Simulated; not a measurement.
# BiS, a composed functional: a self-consistent calculation at fixed positions

Program: an electronic-structure code (development build), plane waves with its own PAW datasets. The cell is a known structure type with other elements put in, then strained and with its atoms displaced. It was generated, and needn't be a real material.

## Input

Lengths are in Å, energies in eV and positions fractional. Keys for the starting density, mixing and convergence are left out.

```yaml
crystal:
  lattice:
    - [-0.033834, 3.15386, 2.962654]
    - [2.969586, 0.008416, 2.920404]
    - [2.983012, 3.125036, -0.005009]
  atoms:
    - { symbol: Bi, position: [0.022315, 0.986695, 0.030442] }
    - { symbol: S, position: [0.5124, 0.523489, 0.510036] }
kpoints:
  mp_grid: { grid: [5, 5, 5], shift: [0.0, 0.0, 0.5] }
magnetization:
  spin_polarized: false
scf:
  occupations: { method: fermi_dirac }
  lower_state_search: "off"
hamiltonian:
  pseudopotentials: { kind: paw }
  xc: { exchange: r2scan, correlation: pbesol }
basis:
  ecutwfc: 500
```

## Result

- Free energy: -13334.4466 eV per cell, -6667.2233 eV per atom (its zero depends on the PAW datasets)
- Energy extrapolated to zero smearing: -13334.4258 eV per cell
- Valence electrons: 21
- k-points at the start of the run: 63
- Spin: not polarised

Electrons near each atom are the smooth valence density's integral over a sphere (radii in Å: Bi 1.40, S 1.32). The spheres may overlap, only waves up to 11 Å⁻¹ are summed, and the values aren't ionic charges.

| Atom | Electrons |
|---|---|
| Bi 1 | 12.57 |
| S 2 | 5.19 |

Long-wave Fourier components of the smooth valence density, as its integral over the cell times exp(-iG·r), in electrons:

| h k l | d, Å | Re | Im |
|---|---|---|---|
| 1 0 0 | 3.529 | 5.70 | -1.01 |
| 0 0 1 | 3.486 | 5.62 | -1.50 |
| 1 1 1 | 3.475 | 5.59 | -1.27 |
| 0 1 0 | 3.462 | 5.71 | 1.22 |
| 1 0 1 | 3.135 | 10.5 | -3.04 |
| 0 1 1 | 2.993 | 10.3 | -1.40 |
| 1 1 0 | 2.944 | 10.2 | -1.02 |
| 1 -1 0 | 2.172 | 6.06 | -1.05 |
| 2 1 1 | 2.159 | 5.68 | -2.30 |
| 1 1 2 | 2.158 | 5.59 | -2.52 |
| 0 1 -1 | 2.133 | 5.79 | 1.25 |
| 1 0 -1 | 2.115 | 5.90 | 0.23 |
| 1 2 1 | 2.082 | 5.52 | -1.17 |
| 2 0 1 | 1.884 | 2.99 | -1.67 |

This state isn't known to be the ground state.
